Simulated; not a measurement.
# Bi6Cl2O8, r2SCAN: a self-consistent calculation at fixed positions

Program: an electronic-structure code (development build), plane waves with its own PAW datasets. The cell is strained, with displaced atoms. It was generated, and needn't be a real material.

## Input

Lengths are in Å, energies in eV and positions fractional. Keys for the starting density, mixing and convergence are left out.

```yaml
crystal:
  lattice:
    - [-0.000449, 5.68165, -0.000143]
    - [5.730279, -0.000453, 1.3e-05]
    - [-2.617054, 2.841267, -9.339886]
  atoms:
    - { symbol: Bi, position: [0.735842, 0.230806, 0.986306] }
    - { symbol: Bi, position: [0.290248, 0.770468, 0.008528] }
    - { symbol: Bi, position: [0.338001, 0.111469, 0.708842] }
    - { symbol: Bi, position: [0.078669, 0.435067, 0.287564] }
    - { symbol: Bi, position: [0.653087, 0.884486, 0.288689] }
    - { symbol: Bi, position: [0.927118, 0.565212, 0.706011] }
    - { symbol: Cl, position: [0.500985, 0.516484, 0.51971] }
    - { symbol: Cl, position: [0.997358, 0.03482, 0.50377] }
    - { symbol: O, position: [0.113516, 0.396365, 0.804674] }
    - { symbol: O, position: [0.920714, 0.121882, 0.206901] }
    - { symbol: O, position: [0.818424, 0.600408, 0.17651] }
    - { symbol: O, position: [0.045015, 0.910107, 0.826732] }
    - { symbol: O, position: [0.63309, 0.53442, 0.878296] }
    - { symbol: O, position: [0.481835, 0.978632, 0.149952] }
    - { symbol: O, position: [0.384766, 0.438801, 0.115344] }
    - { symbol: O, position: [0.504481, 0.005248, 0.870226] }
kpoints:
  mp_grid: { grid: [4, 3, 2], shift: [0.5, 0.0, 0.5] }
magnetization:
  spin_polarized: false
scf:
  occupations: { method: methfessel_paxton, width: 0.0209 }
  lower_state_search: "off"
hamiltonian:
  pseudopotentials: { kind: paw }
  xc: r2scan
basis:
  ecutwfc: 500
```

## Result

- Free energy: -81180.2636 eV per cell, -5073.7665 eV per atom (its zero depends on the PAW datasets)
- Energy extrapolated to zero smearing: -81180.2636 eV per cell
- Valence electrons: 152
- k-points at the start of the run: 12
- Spin: not polarised

Electrons near each atom are the smooth valence density's integral over a sphere (radii in Å: Bi 1.40, Cl 1.28, O 0.95). The spheres may overlap, only waves up to 11 Å⁻¹ are summed, and the values aren't ionic charges.

| Atom | Electrons |
|---|---|
| Bi 1 | 12.59 |
| Bi 2 | 12.62 |
| Bi 3 | 12.85 |
| Bi 4 | 12.73 |
| Bi 5 | 13.29 |
| Bi 6 | 12.83 |
| Cl 7 | 6.19 |
| Cl 8 | 6.20 |
| O 9 | 5.84 |
| O 10 | 5.69 |
| O 11 | 5.83 |
| O 12 | 5.64 |
| O 13 | 5.70 |
| O 14 | 5.71 |
| O 15 | 5.69 |
| O 16 | 5.66 |

Long-wave Fourier components of the smooth valence density, as its integral over the cell times exp(-iG·r), in electrons:

| h k l | d, Å | Re | Im |
|---|---|---|---|
| 0 0 1 | 9.340 | 25.6 | 0.70 |
| 0 1 0 | 5.518 | -0.61 | -1.69 |
| 0 1 -1 | 5.436 | -2.56 | 1.70 |
| 1 0 1 | 5.436 | 0.28 | 3.94 |
| 1 0 0 | 5.436 | 1.64 | 2.30 |
| 0 0 2 | 4.670 | -22.2 | -0.88 |
| 0 1 1 | 4.273 | 7.38 | -0.07 |
| 1 0 2 | 4.197 | -25.2 | 2.20 |
| 1 0 -1 | 4.197 | -23.3 | -1.43 |
| 0 1 -2 | 4.161 | 4.04 | -2.87 |
| 1 -1 1 | 4.034 | 11.8 | -1.36 |
| 1 1 0 | 4.034 | -15.6 | -6.48 |
| 1 -1 0 | 3.729 | -16.0 | 3.03 |
| 1 1 1 | 3.728 | 21.3 | -0.35 |

This state isn't known to be the ground state.
